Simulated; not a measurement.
# VO2Li, a composed functional: a self-consistent calculation at fixed positions

Program: an electronic-structure code (development build), plane waves with its own PAW datasets. The cell is strained, with displaced atoms. It was generated, and needn't be a real material.

## Input

Lengths are in Å, energies in eV and positions fractional. Keys for the starting density, mixing and convergence are left out.

```yaml
crystal:
  lattice:
    - [2.787808, 0.029701, -0.039443]
    - [-1.368182, 2.487444, 0.032687]
    - [-1.453789, 0.845231, 4.778344]
  atoms:
    - { symbol: V, position: [0.503819, 0.51077, 0.489642], spin: 2.0 }
    - { symbol: O, position: [0.216782, 0.720899, 0.726164] }
    - { symbol: O, position: [0.762132, 0.226763, 0.284274] }
    - { symbol: Li, position: [0.03341, 0.015397, 0.01649] }
kpoints:
  mp_grid: { grid: [5, 4, 2], shift: [0, 0, 0] }
magnetization:
  spin_polarized: true
scf:
  occupations: { method: fermi_dirac, width: 0.0273 }
hamiltonian:
  pseudopotentials: { kind: paw }
  xc: { preset: r2scan0, exx: 0.291 }
basis:
  ecutwfc: 500
```

## Result

The hybrid ran on the mesh above. Its free energy and density were then corrected to a 7×7×4 mesh, by adding the change that an r2SCAN run showed between the two meshes.

- Free energy: -4261.5884 eV per cell, -1065.3971 eV per atom (its zero depends on the PAW datasets)
- Valence electrons: 28
- k-points at the start of the run: 22
- Spin: collinear
- Total spin moment of the cell: about 2.0 μB

Electrons near each atom are the smooth valence density's integral over a sphere (radii in Å: V 1.40, O 0.95, Li 1.40). The spheres may overlap, only waves up to 11 Å⁻¹ are summed, and the values aren't ionic charges. The spin moments are the program's own, from other spheres that don't overlap.

| Atom | Electrons | Spin moment, μB |
|---|---|---|
| V 1 | 13.55 | 1.46 |
| O 2 | 5.88 | 0.04 |
| O 3 | 5.96 | 0.05 |
| Li 4 | 3.51 | 0.00 |

Long-wave Fourier components of the smooth valence density, as its integral over the cell times exp(-iG·r), in electrons:

| h k l | d, Å | Re | Im |
|---|---|---|---|
| 0 0 1 | 4.753 | -10.1 | -0.82 |
| 0 1 0 | 2.459 | -5.47 | 0.26 |
| 1 0 0 | 2.413 | -4.21 | -0.10 |
| 1 -1 -1 | 2.391 | -4.73 | 0.09 |
| 0 0 2 | 2.376 | 1.44 | 1.05 |
| 0 1 1 | 2.369 | 1.08 | -1.34 |
| 1 0 -1 | 2.337 | 0.94 | -1.52 |
| 1 -1 0 | 2.265 | 1.03 | 0.81 |
| 0 1 -1 | 2.037 | 13.4 | 0.46 |
| 1 -1 -2 | 2.027 | 13.4 | -0.56 |
| 1 0 1 | 2.004 | 13.1 | -0.02 |
| 0 1 2 | 1.891 | -1.91 | -0.54 |
| 1 0 -2 | 1.880 | -2.65 | 0.98 |
| 1 -1 1 | 1.815 | -2.13 | -1.06 |

This state isn't known to be the ground state. A hybrid can settle in a wrong state on a partly filled d or f shell, so these values are doubtful.
